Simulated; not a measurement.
# Co2C2, a composed functional: a self-consistent calculation at fixed positions

Program: an electronic-structure code (development build), plane waves with its own PAW datasets. The cell is a known structure type with other elements put in, then strained and with its atoms displaced. It was generated, and needn't be a real material.

## Input

Lengths are in Å, energies in eV and positions fractional. Keys for the starting density, mixing and convergence are left out.

```yaml
crystal:
  lattice:
    - [3.525898, 0.002837, -0.00399]
    - [0.002837, 3.527066, -0.004233]
    - [-0.003826, -0.004059, 3.38072]
  atoms:
    - { symbol: Co, position: [0.987282, 0.513456, 0.509382] }
    - { symbol: Co, position: [0.491556, 0.013068, 0.503485] }
    - { symbol: C, position: [0.972839, 0.005006, 0.969638] }
    - { symbol: C, position: [0.534183, 0.466716, 0.989087] }
kpoints:
  mp_grid: { grid: [5, 5, 5], shift: [0.5, 0.5, 0.0] }
magnetization:
  spin_polarized: false
scf:
  occupations: { method: fermi_dirac, width: 0.1116 }
  lower_state_search: "off"
hamiltonian:
  pseudopotentials: { kind: paw }
  xc: { exchange: pbe, correlation: pbe }
basis:
  ecutwfc: 420
```

## Result

- Free energy: -10746.2644 eV per cell, -2686.5661 eV per atom (its zero depends on the PAW datasets)
- Energy extrapolated to zero smearing: -10746.1531 eV per cell
- Valence electrons: 42
- k-points at the start of the run: 63
- Spin: not polarised

Electrons near each atom are the smooth valence density's integral over a sphere (radii in Å: Co 1.39, C 1.06). The spheres may overlap, only waves up to 11 Å⁻¹ are summed, and the values aren't ionic charges.

| Atom | Electrons |
|---|---|
| Co 1 | 16.63 |
| Co 2 | 16.62 |
| C 3 | 3.24 |
| C 4 | 3.26 |

Long-wave Fourier components of the smooth valence density, as its integral over the cell times exp(-iG·r), in electrons:

| h k l | d, Å | Re | Im |
|---|---|---|---|
| 0 1 0 | 3.527 | 0.06 | -0.58 |
| 1 0 0 | 3.526 | 0.00 | 1.35 |
| 0 0 1 | 3.381 | -21.6 | 1.74 |
| 1 1 0 | 2.496 | -19.1 | 0.62 |
| 1 -1 0 | 2.492 | -19.0 | -3.76 |
| 0 1 -1 | 2.443 | 0.00 | -0.19 |
| 1 0 -1 | 2.443 | 0.14 | -0.34 |
| 0 1 1 | 2.438 | -0.01 | -0.60 |
| 1 0 1 | 2.438 | -0.09 | 0.90 |
| 1 1 -1 | 2.011 | 21.3 | 0.35 |
| 1 -1 1 | 2.006 | 21.0 | 2.11 |
| 1 -1 -1 | 2.006 | 20.8 | 3.17 |
| 1 1 1 | 2.005 | 21.2 | -0.72 |
| 0 2 0 | 1.764 | 18.2 | -2.58 |

This state isn't known to be the ground state.
